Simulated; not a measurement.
# As3N2Re6, r2SCAN: a self-consistent calculation at fixed positions

Program: an electronic-structure code (development build), plane waves with its own PAW datasets. The cell is a known structure type with other elements put in, at an estimated volume. It was generated, and needn't be a real material.

## Input

Lengths are in Å, energies in eV and positions fractional. Keys for the starting density, mixing and convergence are left out.

```yaml
crystal:
  lattice:
    - [1.787969, 3.096852, 0.0]
    - [-1.787969, 3.096852, 0.0]
    - [0.0, -2.064565, 14.690554]
  atoms:
    - { symbol: As, position: [0.8641, 0.8641, 0.5923] }
    - { symbol: "N", position: [0.2597, 0.2597, 0.7791] }
    - { symbol: Re, position: [0.9137, 0.9137, 0.7411] }
    - { symbol: "N", position: [0.7406, 0.7406, 0.2218] }
    - { symbol: Re, position: [0.3092, 0.3092, 0.9276] }
    - { symbol: Re, position: [0.8069, 0.8069, 0.4207] }
    - { symbol: Re, position: [0.085, 0.085, 0.255] }
    - { symbol: As, position: [0.0, 0.0, 0.0] }
    - { symbol: Re, position: [0.1911, 0.1911, 0.5733] }
    - { symbol: As, position: [0.1351, 0.1351, 0.4053] }
    - { symbol: Re, position: [0.691, 0.691, 0.073] }
kpoints:
  mp_grid: { grid: [6, 6, 2], shift: [0.5, 0.5, 0.0] }
magnetization:
  spin_polarized: false
scf:
  occupations: { method: cold, width: 0.2703 }
  lower_state_search: "off"
hamiltonian:
  pseudopotentials: { kind: paw }
  xc: r2scan
basis:
  ecutwfc: 500
```

## Result

- Free energy: -80628.9904 eV per cell, -7329.9082 eV per atom (its zero depends on the PAW datasets)
- Energy extrapolated to zero smearing: -80628.9747 eV per cell
- Valence electrons: 145
- k-points at the start of the run: 24
- Spin: not polarised

Electrons near each atom are the smooth valence density's integral over a sphere (radii in Å: As 1.40, N 1.02, Re 1.40). The spheres may overlap, only waves up to 11 Å⁻¹ are summed, and the values aren't ionic charges.

| Atom | Electrons |
|---|---|
| As 1 | 16.62 |
| N 2 | 4.87 |
| Re 3 | 13.80 |
| N 4 | 4.90 |
| Re 5 | 13.99 |
| Re 6 | 14.95 |
| Re 7 | 13.82 |
| As 8 | 15.69 |
| Re 9 | 14.94 |
| As 10 | 16.66 |
| Re 11 | 13.98 |

Long-wave Fourier components of the smooth valence density, as its integral over the cell times exp(-iG·r), in electrons:

| h k l | d, Å | Re | Im |
|---|---|---|---|
| 0 0 1 | 14.691 | -8.99 | -0.74 |
| 0 0 2 | 7.345 | 21.0 | 0.08 |
| 0 0 3 | 4.897 | 17.8 | 0.05 |
| 0 0 4 | 3.673 | 8.81 | -0.07 |
| 0 1 0 | 3.089 | 38.0 | 0.13 |
| 1 1 -1 | 3.089 | 38.0 | -0.13 |
| 1 0 0 | 3.089 | 38.0 | 0.13 |
| 0 1 -1 | 3.067 | -16.4 | 0.08 |
| 1 1 0 | 3.067 | -16.4 | -0.08 |
| 1 0 -1 | 3.067 | -16.4 | 0.08 |
| 1 1 -2 | 2.981 | -8.74 | 0.32 |
| 0 1 1 | 2.981 | -8.74 | -0.32 |
| 1 0 1 | 2.981 | -8.74 | -0.32 |
| 0 0 5 | 2.938 | 32.6 | 1.67 |

This state isn't known to be the ground state.
